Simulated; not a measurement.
# Cd2Ti2O8, a composed functional: a self-consistent calculation at fixed positions

Program: an electronic-structure code (development build), plane waves with its own PAW datasets. The cell is a known structure type with other elements put in, at an estimated volume. It was generated, and needn't be a real material.

## Input

Lengths are in Å, energies in eV and positions fractional. Keys for the starting density, mixing and convergence are left out.

```yaml
crystal:
  lattice:
    - [0.0, 5.20235533, 0.0]
    - [5.20235533, 0.0, 0.0]
    - [2.60117767, 2.60117767, -5.63143145]
  atoms:
    - { symbol: Cd, position: [0.375, 0.125, 0.75] }
    - { symbol: Cd, position: [0.625, 0.875, 0.25] }
    - { symbol: Ti, position: [0.875, 0.625, 0.75] }
    - { symbol: Ti, position: [0.125, 0.375, 0.25] }
    - { symbol: O, position: [0.9405, 0.2624, 0.9284] }
    - { symbol: O, position: [0.7624, 0.1311, 0.4284] }
    - { symbol: O, position: [0.6311, 0.8092, 0.9284] }
    - { symbol: O, position: [0.3092, 0.4405, 0.4284] }
    - { symbol: O, position: [0.0595, 0.7376, 0.0716] }
    - { symbol: O, position: [0.2376, 0.8689, 0.5716] }
    - { symbol: O, position: [0.3689, 0.1908, 0.0716] }
    - { symbol: O, position: [0.6908, 0.5595, 0.5716] }
kpoints:
  mp_grid: { grid: [4, 4, 3], shift: [0.0, 0.0, 0.5] }
magnetization:
  spin_polarized: false
scf:
  occupations: { method: methfessel_paxton, width: 0.2494 }
  lower_state_search: "off"
hamiltonian:
  pseudopotentials: { kind: paw }
  xc:
    exchange: { pbe: { weight: 1.0, kappa: 0.933, mu: 0.2143 } }
    correlation: pbe
basis:
  ecutwfc: 420
```

## Result

- Free energy: -26039.9670 eV per cell, -2169.9972 eV per atom (its zero depends on the PAW datasets)
- Energy extrapolated to zero smearing: -26039.9538 eV per cell
- Valence electrons: 112
- k-points at the start of the run: 26
- Spin: not polarised

Electrons near each atom are the smooth valence density's integral over a sphere (radii in Å: Cd 1.40, Ti 1.40, O 0.95). The spheres may overlap, only waves up to 11 Å⁻¹ are summed, and the values aren't ionic charges.

| Atom | Electrons |
|---|---|
| Cd 1 | 18.65 |
| Cd 2 | 18.65 |
| Ti 3 | 11.62 |
| Ti 4 | 11.62 |
| O 5 | 5.52 |
| O 6 | 5.52 |
| O 7 | 5.52 |
| O 8 | 5.52 |
| O 9 | 5.52 |
| O 10 | 5.52 |
| O 11 | 5.52 |
| O 12 | 5.52 |

Long-wave Fourier components of the smooth valence density, as its integral over the cell times exp(-iG·r), in electrons:

| h k l | d, Å | Re | Im |
|---|---|---|---|
| 0 1 0 | 4.723 | 10.7 | 0.00 |
| 0 1 1 | 4.723 | 10.7 | 0.00 |
| 1 0 0 | 4.723 | -10.7 | 0.00 |
| 1 0 1 | 4.723 | 10.7 | 0.00 |
| 1 1 0 | 3.080 | -40.6 | 0.00 |
| 1 -1 1 | 3.080 | 40.6 | 0.00 |
| 1 -1 -1 | 3.080 | -40.6 | 0.00 |
| 1 1 2 | 3.080 | 40.6 | 0.00 |
| 0 1 2 | 3.044 | -0.51 | 0.00 |
| 0 1 -1 | 3.044 | -0.51 | 0.00 |
| 1 0 2 | 3.044 | 0.51 | 0.00 |
| 1 0 -1 | 3.044 | -0.51 | 0.00 |
| 0 0 2 | 2.816 | -18.4 | 0.00 |
| 0 2 1 | 2.601 | 16.0 | 0.00 |

This state isn't known to be the ground state.
